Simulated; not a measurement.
# Mn2N2, PBE: a self-consistent calculation at fixed positions

Program: an electronic-structure code (development build), plane waves with its own PAW datasets. The cell is a known structure type with other elements put in, at an estimated volume. It was generated, and needn't be a real material.

## Input

Lengths are in Å, energies in eV and positions fractional. Keys for the starting density, mixing and convergence are left out.

```yaml
crystal:
  lattice:
    - [1.500683, 2.599254, 0.0]
    - [-1.500683, 2.599254, 0.0]
    - [0.0, 0.0, 4.900963]
  atoms:
    - { symbol: Mn, position: [0.3333, 0.3334, 0.0], spin: 2.71, spin_axis: [0.0, 0.0, 1.0] }
    - { symbol: Mn, position: [0.6666, 0.6667, 0.5], spin: 2.71, spin_axis: [0.86603, 0.0, -0.5] }
    - { symbol: "N", position: [0.3333, 0.3334, 0.382] }
    - { symbol: "N", position: [0.6666, 0.6667, 0.882] }
kpoints:
  mp_grid: { grid: [7, 7, 4], shift: [0.0, 0.0, 0.0] }
magnetization:
  noncollinear: true
  spin_orbit: false
scf:
  occupations: { method: fermi_dirac, width: 0.0578 }
hamiltonian:
  pseudopotentials: { kind: paw }
  xc: pbe
basis:
  ecutwfc: 420
```

## Result

The moments were held by a constraint that the input above leaves out: spin_locking {"lock_directions": true}.

- Free energy: -8566.3688 eV per cell, -2141.5922 eV per atom (its zero depends on the PAW datasets)
- Energy extrapolated to zero smearing: -8566.3478 eV per cell
- Valence electrons: 40
- k-points at the start of the run: 48
- Spin: spinor wavefunctions
- Total spin moment of the cell: about (1.0, 0.0, 0.6) μB

Electrons near each atom are the smooth valence density's integral over a sphere (radii in Å: Mn 1.40, N 1.02). The spheres may overlap, only waves up to 11 Å⁻¹ are summed, and the values aren't ionic charges. The spin moments are the program's own, under a smooth weight round each atom that overlaps its neighbours', so an atom can show some of a neighbour's spin and they needn't add up to the total.

| Atom | Electrons | Spin moment (x, y, z), μB |
|---|---|---|
| Mn 1 | 15.98 | 0.00, 0.00, 1.11 |
| Mn 2 | 15.98 | 0.96, 0.00, -0.55 |
| N 3 | 5.20 | 0.20, 0.00, -0.04 |
| N 4 | 5.20 | 0.06, 0.00, 0.19 |

Long-wave Fourier components of the smooth valence density, as its integral over the cell times exp(-iG·r), in electrons:

| h k l | d, Å | Re | Im |
|---|---|---|---|
| 0 1 0 | 2.599 | -12.4 | 0.00 |
| 1 0 0 | 2.599 | -12.4 | 0.00 |
| 1 1 0 | 2.599 | -12.4 | 0.00 |
| 0 0 2 | 2.450 | 18.5 | 5.59 |
| 0 1 1 | 2.296 | -3.04 | -11.5 |
| 0 1 -1 | 2.296 | 3.03 | -11.5 |
| 1 0 1 | 2.296 | -3.03 | -11.5 |
| 1 0 -1 | 2.296 | 3.04 | -11.5 |
| 1 1 1 | 2.296 | 3.03 | 11.5 |
| 1 1 -1 | 2.296 | -3.03 | 11.5 |
| 0 1 2 | 1.783 | -6.77 | -1.61 |
| 0 1 -2 | 1.783 | -6.77 | 1.61 |
| 1 0 2 | 1.783 | -6.77 | -1.61 |
| 1 0 -2 | 1.783 | -6.77 | 1.61 |
